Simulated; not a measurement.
# Nd2Pd2P2, PBE: a self-consistent calculation at fixed positions

Program: an electronic-structure code (development build), plane waves with its own PAW datasets. The cell is disordered. It was generated, and needn't be a real material.

## Input

Lengths are in Å, energies in eV and positions fractional. Keys for the starting density, mixing and convergence are left out.

```yaml
crystal:
  lattice:
    - [3.995609, -0.741771, -0.408359]
    - [-0.102782, 5.371865, -0.181584]
    - [0.459127, 0.912482, 5.429968]
  atoms:
    - { symbol: Nd, position: [0.433454, 0.807937, 0.165435] }
    - { symbol: Nd, position: [0.495288, 0.183299, 0.586865] }
    - { symbol: Pd, position: [0.99676, 0.374758, 0.983537] }
    - { symbol: Pd, position: [0.933974, 0.723029, 0.535249] }
    - { symbol: P, position: [0.955462, 0.965504, 0.862005] }
    - { symbol: P, position: [0.421248, 0.628844, 0.732056] }
kpoints:
  mp_grid: { grid: [5, 4, 4], shift: [0.5, 0.5, 0.5] }
magnetization:
  spin_polarized: false
scf:
  occupations: { method: cold, width: 0.0245 }
  lower_state_search: "off"
hamiltonian:
  pseudopotentials: { kind: paw }
  xc: pbe
basis:
  ecutwfc: 420
```

## Result

- Free energy: -30119.1034 eV per cell, -5019.8506 eV per atom (its zero depends on the PAW datasets)
- Energy extrapolated to zero smearing: -30119.1028 eV per cell
- Valence electrons: 74
- k-points at the start of the run: 40
- Spin: not polarised

Electrons near each atom are the smooth valence density's integral over a sphere (radii in Å: Nd 1.40, Pd 1.40, P 1.39). The spheres may overlap, only waves up to 11 Å⁻¹ are summed, and the values aren't ionic charges.

| Atom | Electrons |
|---|---|
| Nd 1 | 11.76 |
| Nd 2 | 11.72 |
| Pd 3 | 17.36 |
| Pd 4 | 17.68 |
| P 5 | 5.01 |
| P 6 | 5.06 |

Long-wave Fourier components of the smooth valence density, as its integral over the cell times exp(-iG·r), in electrons:

| h k l | d, Å | Re | Im |
|---|---|---|---|
| 0 0 1 | 5.477 | -1.38 | 7.90 |
| 0 1 0 | 5.230 | -4.37 | 7.91 |
| 0 1 1 | 4.040 | -0.05 | -14.2 |
| 1 0 0 | 4.003 | 10.1 | 1.50 |
| 0 1 -1 | 3.569 | -12.9 | -9.76 |
| 1 -1 0 | 3.523 | -11.7 | -2.77 |
| 1 0 -1 | 3.266 | 8.48 | -10.7 |
| 1 0 1 | 3.199 | 2.58 | -0.23 |
| 1 -1 -1 | 3.112 | -17.6 | 22.8 |
| 1 1 0 | 2.919 | -13.4 | 0.84 |
| 1 -1 1 | 2.834 | -3.21 | 28.8 |
| 0 0 2 | 2.738 | 18.6 | -11.5 |
| 1 1 1 | 2.635 | -7.20 | -23.7 |
| 0 2 0 | 2.615 | -16.1 | 5.90 |

This state isn't known to be the ground state.
